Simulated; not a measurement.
# Y2C3Br, a composed functional: a self-consistent calculation at fixed positions

Program: an electronic-structure code (development build), plane waves with its own PAW datasets. The cell is a crystal's, with a point defect. It was generated, and needn't be a real material.

## Input

Lengths are in Å, energies in eV and positions fractional. Keys for the starting density, mixing and convergence are left out.

```yaml
crystal:
  lattice:
    - [-2.003529, 1.992614, 3.426863]
    - [4.06114, 0.030666, 0.013914]
    - [2.06486, 6.18026, -3.510699]
  atoms:
    - { symbol: "Y", position: [0.006842, 0.996577, 0.011078] }
    - { symbol: "Y", position: [0.493943, 0.988245, 0.475274] }
    - { symbol: C, position: [0.07766, 0.388867, 0.292888] }
    - { symbol: C, position: [0.612064, 0.405454, 0.793896] }
    - { symbol: Br, position: [0.468201, 0.610319, 0.201552] }
    - { symbol: C, position: [0.884185, 0.620761, 0.688519] }
kpoints:
  mp_grid: { grid: [5, 5, 3], shift: [0.0, 0.5, 0.0] }
magnetization:
  spin_polarized: false
scf:
  occupations: { method: fermi_dirac }
  lower_state_search: "off"
hamiltonian:
  pseudopotentials: { kind: paw }
  xc: { exchange: { b88: 0.38, rpbe: 0.62 }, correlation: pbe }
basis:
  ecutwfc: 420
```

## Result

- Free energy: -11259.4551 eV per cell, -1876.5758 eV per atom (its zero depends on the PAW datasets)
- Energy extrapolated to zero smearing: -11259.4176 eV per cell
- Valence electrons: 41
- k-points at the start of the run: 38
- Spin: not polarised

Electrons near each atom are the smooth valence density's integral over a sphere (radii in Å: Y 1.40, C 1.06, Br 1.40). The spheres may overlap, only waves up to 11 Å⁻¹ are summed, and the values aren't ionic charges.

| Atom | Electrons |
|---|---|
| Y 1 | 8.83 |
| Y 2 | 8.73 |
| C 3 | 3.92 |
| C 4 | 4.02 |
| Br 5 | 6.91 |
| C 6 | 4.02 |

Long-wave Fourier components of the smooth valence density, as its integral over the cell times exp(-iG·r), in electrons:

| h k l | d, Å | Re | Im |
|---|---|---|---|
| 0 0 1 | 7.097 | 0.45 | -4.40 |
| 1 0 0 | 3.977 | -1.19 | 1.16 |
| 0 0 2 | 3.549 | 2.29 | -0.03 |
| 0 1 1 | 3.534 | 0.19 | -1.09 |
| 0 1 0 | 3.512 | 3.19 | 1.37 |
| 1 -1 -1 | 3.490 | 3.23 | -0.14 |
| 1 0 1 | 3.485 | 3.72 | 1.21 |
| 1 -1 0 | 3.484 | 1.65 | -0.29 |
| 1 0 -1 | 3.454 | 13.8 | -1.13 |
| 0 1 2 | 2.902 | 19.1 | 1.58 |
| 1 -1 -2 | 2.869 | -0.26 | 3.01 |
| 0 1 -1 | 2.865 | 0.08 | 0.53 |
| 1 -1 1 | 2.858 | 18.7 | -0.05 |
| 1 0 2 | 2.662 | 1.17 | -3.10 |

This state isn't known to be the ground state.
